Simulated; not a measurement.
# TaAl3, HSE06: a self-consistent calculation at fixed positions

Program: an electronic-structure code (development build), plane waves with its own PAW datasets. The cell is strained, with displaced atoms. It was generated, and needn't be a real material.

## Input

Lengths are in Å, energies in eV and positions fractional. Keys for the starting density, mixing and convergence are left out.

```yaml
crystal:
  lattice:
    - [-0.078547, 3.942378, -0.051128]
    - [3.96111, -0.078547, -0.020986]
    - [1.964611, 1.988752, -4.405787]
  atoms:
    - { symbol: Ta, position: [0.472212, 0.437218, 0.042495] }
    - { symbol: Al, position: [0.975594, 0.985105, 0.997026] }
    - { symbol: Al, position: [0.782196, 0.216804, 0.496003] }
    - { symbol: Al, position: [0.232745, 0.70408, 0.521295] }
kpoints:
  mp_grid: { grid: [3, 3, 3], shift: [0, 0, 0] }
magnetization:
  spin_polarized: false
scf:
  occupations: { method: cold, width: 0.0569 }
hamiltonian:
  pseudopotentials: { kind: paw }
  xc: hse06
basis:
  ecutwfc: 420
```

## Result

The hybrid ran on the mesh above. Its free energy and density were then corrected to a 5×5×4 mesh, by adding the change that a PBE run showed between the two meshes.

- Free energy: -11547.3668 eV per cell, -2886.8417 eV per atom (its zero depends on the PAW datasets)
- Valence electrons: 22
- k-points at the start of the run: 14
- Spin: not polarised

Electrons near each atom are the smooth valence density's integral over a sphere (radii in Å: Ta 1.40, Al 1.40). The spheres may overlap, only waves up to 11 Å⁻¹ are summed, and the values aren't ionic charges.

| Atom | Electrons |
|---|---|
| Ta 1 | 11.19 |
| Al 2 | 2.24 |
| Al 3 | 2.22 |
| Al 4 | 2.19 |

Long-wave Fourier components of the smooth valence density, as its integral over the cell times exp(-iG·r), in electrons:

| h k l | d, Å | Re | Im |
|---|---|---|---|
| 0 0 1 | 4.368 | 7.48 | -2.29 |
| 1 0 1 | 3.627 | -7.22 | 0.95 |
| 0 1 1 | 3.621 | -7.07 | -0.96 |
| 0 1 0 | 3.590 | -6.47 | -3.03 |
| 1 0 0 | 3.556 | -6.53 | -1.24 |
| 1 -1 0 | 2.850 | 5.66 | -1.07 |
| 1 1 1 | 2.738 | 5.21 | 1.73 |
| 1 -1 1 | 2.399 | 4.36 | -2.26 |
| 1 -1 -1 | 2.375 | 4.73 | 0.19 |
| 1 0 2 | 2.372 | -4.19 | 1.65 |
| 0 1 2 | 2.359 | -4.37 | 0.64 |
| 1 1 2 | 2.348 | 4.62 | 0.16 |
| 0 1 -1 | 2.333 | -3.41 | -2.72 |
| 1 0 -1 | 2.313 | -3.88 | -1.81 |

This state isn't known to be the ground state.
